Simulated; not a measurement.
# LiCaTm, PBE: a self-consistent calculation at fixed positions

Program: an electronic-structure code (development build), plane waves with its own PAW datasets. The cell is a known structure type with other elements put in, then strained and with its atoms displaced. It was generated, and needn't be a real material.

## Input

Lengths are in Å, energies in eV and positions fractional. Keys for the starting density, mixing and convergence are left out.

```yaml
crystal:
  lattice:
    - [0.097935, 5.233286, -0.096746]
    - [5.374852, 0.097935, -0.207779]
    - [2.955095, 2.767442, -5.539583]
  atoms:
    - { symbol: Li, position: [0.029426, 0.943778, 0.98483] }
    - { symbol: Ca, position: [0.267172, 0.802904, 0.463629] }
    - { symbol: Tm, position: [0.480349, 0.448763, 0.051246], spin: 2.0 }
kpoints:
  mp_grid: { grid: [4, 4, 4], shift: [0.0, 0.5, 0.0] }
magnetization:
  spin_polarized: true
scf:
  occupations: { method: gaussian, width: 0.0851 }
hamiltonian:
  pseudopotentials: { kind: paw }
  xc: pbe
basis:
  ecutwfc: 420
```

## Result

- Free energy: -14931.1692 eV per cell, -4977.0564 eV per atom (its zero depends on the PAW datasets)
- Energy extrapolated to zero smearing: -14931.1345 eV per cell
- Valence electrons: 36
- k-points at the start of the run: 32
- Spin: collinear
- Total spin moment of the cell: about 1.0 μB

Electrons near each atom are the smooth valence density's integral over a sphere (radii in Å: Li 1.40, Ca 1.40, Tm 1.40). The spheres may overlap, only waves up to 11 Å⁻¹ are summed, and the values aren't ionic charges. The spin moments are the program's own, from other spheres that don't overlap.

| Atom | Electrons | Spin moment, μB |
|---|---|---|
| Li 1 | 2.35 | -0.01 |
| Ca 2 | 8.32 | -0.02 |
| Tm 3 | 20.74 | 1.10 |

Long-wave Fourier components of the smooth valence density, as its integral over the cell times exp(-iG·r), in electrons:

| h k l | d, Å | Re | Im |
|---|---|---|---|
| 0 0 1 | 5.372 | 13.5 | -7.85 |
| 0 1 1 | 4.953 | -18.0 | -6.46 |
| 1 0 1 | 4.768 | -17.4 | 10.9 |
| 0 1 0 | 4.653 | -13.4 | 1.60 |
| 1 0 0 | 4.637 | -17.4 | -9.99 |
| 1 1 1 | 3.809 | 13.0 | 4.09 |
| 1 -1 0 | 3.679 | 12.4 | -5.88 |
| 1 1 2 | 3.234 | 23.7 | -2.55 |
| 0 1 2 | 3.091 | -14.5 | 11.6 |
| 1 -1 -1 | 3.077 | 23.0 | 0.94 |
| 1 0 2 | 3.005 | -10.1 | 2.76 |
| 1 -1 1 | 2.996 | 20.2 | -6.21 |
| 1 1 0 | 2.995 | 21.0 | 4.78 |
| 1 0 -1 | 2.907 | -10.5 | -2.17 |

A later search on this cell and these settings reached a state 3.8 meV per atom lower, so the state above isn't the ground state. An open f shell has many self-consistent states, and a run often ends in a higher one.
